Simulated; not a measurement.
# Os2, PBEsol with spin-orbit coupling: a self-consistent calculation at fixed positions

Program: an electronic-structure code (development build), plane waves with its own PAW datasets. The cell is a known structure type with other elements put in, at an estimated volume. It was generated, and needn't be a real material.

## Input

Lengths are in Å, energies in eV and positions fractional. Keys for the starting density, mixing and convergence are left out.

```yaml
crystal:
  lattice:
    - [-1.692762, 1.692762, 1.692762]
    - [1.692762, -1.692762, 1.692762]
    - [3.385524, 3.385524, -3.385524]
  atoms:
    - { symbol: Os, position: [0.0, 0.0, 0.0], spin: 2, spin_axis: [0.57735, 0.57735, -0.57735] }
    - { symbol: Os, position: [0.0, 0.0, 0.5], spin: 2, spin_axis: [0.57735, 0.57735, -0.57735] }
kpoints:
  mp_grid: { grid: [7, 7, 4], shift: [0.5, 0.5, 0.0] }
magnetization:
  noncollinear: true
  spin_orbit: true
scf:
  occupations: { method: fermi_dirac, width: 0.1494 }
hamiltonian:
  pseudopotentials: { kind: paw_fr }
  xc: pbesol
basis:
  ecutwfc: 420
```

## Result

- Free energy: -22555.6320 eV per cell, -11277.8160 eV per atom (its zero depends on the PAW datasets)
- Energy extrapolated to zero smearing: -22555.4712 eV per cell
- Valence electrons: 32
- k-points at the start of the run: 60
- Spin: spinor wavefunctions, with every site's spin moment under 0.01 μB

Electrons near each atom are the smooth valence density's integral over a sphere (radii in Å: Os 1.40). The spheres may overlap, only waves up to 11 Å⁻¹ are summed, and the values aren't ionic charges.

| Atom | Electrons |
|---|---|
| Os 1 | 14.35 |
| Os 2 | 14.35 |

Long-wave Fourier components of the smooth valence density, as its integral over the cell times exp(-iG·r), in electrons:

| h k l | d, Å | Re | Im |
|---|---|---|---|
| 0 0 2 | 2.394 | 13.5 | 0.00 |
| 0 1 0 | 2.394 | 13.6 | 0.00 |
| 0 1 -2 | 2.394 | 13.6 | 0.00 |
| 1 0 0 | 2.394 | 13.6 | 0.00 |
| 1 0 -2 | 2.394 | 13.6 | 0.00 |
| 1 -1 0 | 2.394 | 13.6 | 0.00 |
| 1 1 -2 | 1.693 | 7.15 | 0.00 |
| 1 -1 2 | 1.693 | 7.16 | 0.00 |
| 1 -1 -2 | 1.693 | 7.16 | 0.00 |
| 0 1 2 | 1.382 | 4.04 | 0.00 |
| 0 1 -4 | 1.382 | 4.04 | 0.00 |
| 0 2 -2 | 1.382 | 4.04 | 0.00 |
| 1 0 2 | 1.382 | 4.04 | 0.00 |
| 1 0 -4 | 1.382 | 4.04 | 0.00 |

This state isn't known to be the ground state.
